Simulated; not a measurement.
# Ge2O6Li4, a composed functional: a self-consistent calculation at fixed positions

Program: an electronic-structure code (development build), plane waves with its own PAW datasets. The cell is strained, with displaced atoms. It was generated, and needn't be a real material.

## Input

Lengths are in Å, energies in eV and positions fractional. Keys for the starting density, mixing and convergence are left out.

```yaml
crystal:
  lattice:
    - [-0.040205, 5.205636, -0.104563]
    - [4.905745, -2.638152, 0.079564]
    - [-0.02743, 0.092391, -4.692467]
  atoms:
    - { symbol: Ge, position: [0.196837, 0.024587, 0.513012] }
    - { symbol: Ge, position: [0.835396, 0.995701, 0.982537] }
    - { symbol: O, position: [0.143748, 0.008718, 0.121659] }
    - { symbol: O, position: [0.851938, 0.991625, 0.624404] }
    - { symbol: Li, position: [0.510419, 0.365301, 0.989676] }
    - { symbol: Li, position: [0.48334, 0.659669, 0.485865] }
    - { symbol: Li, position: [0.166091, 0.656783, 0.96655] }
    - { symbol: Li, position: [0.852403, 0.368999, 0.472649] }
    - { symbol: O, position: [0.477096, 0.317001, 0.57371] }
    - { symbol: O, position: [0.546362, 0.701971, 0.084888] }
    - { symbol: O, position: [0.153826, 0.697742, 0.577024] }
    - { symbol: O, position: [0.837488, 0.287952, 0.116573] }
kpoints:
  mp_grid: { grid: [4, 4, 4], shift: [0.0, 0.0, 0.5] }
magnetization:
  spin_polarized: false
scf:
  occupations: { method: fermi_dirac }
  lower_state_search: "off"
hamiltonian:
  pseudopotentials: { kind: paw }
  xc: { exchange: r2scan, correlation: pbe }
basis:
  ecutwfc: 500
```

## Result

- Free energy: -12846.1411 eV per cell, -1070.5118 eV per atom (its zero depends on the PAW datasets)
- Energy extrapolated to zero smearing: -12846.1411 eV per cell
- Valence electrons: 76
- k-points at the start of the run: 32
- Spin: not polarised

Electrons near each atom are the smooth valence density's integral over a sphere (radii in Å: Ge 1.40, O 0.95, Li 1.40). The spheres may overlap, only waves up to 11 Å⁻¹ are summed, and the values aren't ionic charges.

| Atom | Electrons |
|---|---|
| Ge 1 | 15.26 |
| Ge 2 | 15.82 |
| O 3 | 5.91 |
| O 4 | 5.97 |
| Li 5 | 3.69 |
| Li 6 | 3.90 |
| Li 7 | 3.58 |
| Li 8 | 4.48 |
| O 9 | 5.94 |
| O 10 | 5.91 |
| O 11 | 5.83 |
| O 12 | 5.85 |

Long-wave Fourier components of the smooth valence density, as the integral over the cell of the density times exp(-iG·r), in electrons:

| h k l | d, Å | Re | Im |
|---|---|---|---|
| 0 1 0 | 4.885 | 21.2 | -0.90 |
| 0 0 1 | 4.689 | -0.85 | 0.72 |
| 1 -1 0 | 4.620 | 11.7 | -0.06 |
| 1 0 0 | 4.564 | 9.32 | -0.11 |
| 0 1 -1 | 3.402 | 2.87 | -0.16 |
| 0 1 1 | 3.365 | -0.37 | 3.56 |
| 1 -1 1 | 3.360 | 2.28 | 20.1 |
| 1 0 1 | 3.320 | 2.24 | 18.7 |
| 1 -1 -1 | 3.227 | 1.34 | 16.6 |
| 1 0 -1 | 3.223 | 0.62 | 17.1 |
| 1 -2 0 | 2.779 | 25.3 | 1.07 |
| 1 1 0 | 2.742 | 21.3 | -1.01 |
| 2 -1 0 | 2.601 | -27.2 | 1.67 |
| 0 2 0 | 2.442 | 9.84 | -1.78 |

This state isn't known to be the ground state.
